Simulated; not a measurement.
# Ni2O2, PBE: a self-consistent calculation at fixed positions

Program: an electronic-structure code (development build), plane waves with its own PAW datasets. The cell is a known structure type with other elements put in, at an estimated volume. It was generated, and needn't be a real material.

## Input

Lengths are in Å, energies in eV and positions fractional. Keys for the starting density, mixing and convergence are left out.

```yaml
crystal:
  lattice:
    - [4.239802, 2.119901, 2.119901]
    - [2.119901, 4.239802, 2.119901]
    - [2.119901, 2.119901, 4.239802]
  atoms:
    - { symbol: Ni, position: [0.0, 0.0, 0.0], spin: 2.0 }
    - { symbol: Ni, position: [0.5, 0.5, 0.5], spin: -2.0 }
    - { symbol: O, position: [0.25, 0.25, 0.25] }
    - { symbol: O, position: [0.75, 0.75, 0.75] }
kpoints:
  mp_grid: { grid: [7, 7, 7], shift: [0.0, 0.0, 0.0] }
magnetization:
  spin_polarized: true
scf:
  occupations: { method: gaussian, width: 0.0475 }
hamiltonian:
  pseudopotentials: { kind: paw }
  xc: pbe
basis:
  ecutwfc: 420
```

## Result

- Free energy: -12811.8565 eV per cell, -3202.9641 eV per atom (its zero depends on the PAW datasets)
- Energy extrapolated to zero smearing: -12811.8565 eV per cell
- Valence electrons: 48
- k-points at the start of the run: 44
- Spin: collinear
- Total spin moment of the cell: about 0.0 μB

Electrons near each atom are the smooth valence density's integral over a sphere (radii in Å: Ni 1.38, O 0.95). The spheres may overlap, only waves up to 11 Å⁻¹ are summed, and the values aren't ionic charges. The spin moments are the program's own, from other spheres that don't overlap.

| Atom | Electrons | Spin moment, μB |
|---|---|---|
| Ni 1 | 17.49 | 1.39 |
| Ni 2 | 17.49 | -1.39 |
| O 3 | 5.63 | 0.00 |
| O 4 | 5.63 | 0.00 |

Long-wave Fourier components of the smooth valence density, as its integral over the cell times exp(-iG·r), in electrons:

| h k l | d, Å | Re | Im |
|---|---|---|---|
| 2 2 2 | 2.448 | 16.7 | 0.00 |
| 1 0 1 | 2.448 | 16.7 | 0.00 |
| 0 1 1 | 2.448 | 16.7 | 0.00 |
| 1 1 0 | 2.448 | 16.7 | 0.00 |
| 1 2 1 | 2.120 | 28.4 | 0.00 |
| 2 1 1 | 2.120 | 28.4 | 0.00 |
| 1 1 2 | 2.120 | 28.4 | 0.00 |
| 3 2 3 | 1.499 | 19.3 | 0.00 |
| 3 3 2 | 1.499 | 19.3 | 0.00 |
| 2 3 3 | 1.499 | 19.3 | 0.00 |
| 0 1 -1 | 1.499 | 19.3 | 0.00 |
| 1 0 -1 | 1.499 | 19.3 | 0.00 |
| 1 -1 0 | 1.499 | 19.3 | 0.00 |
| 3 4 3 | 1.278 | 10.2 | 0.00 |

This state isn't known to be the ground state.
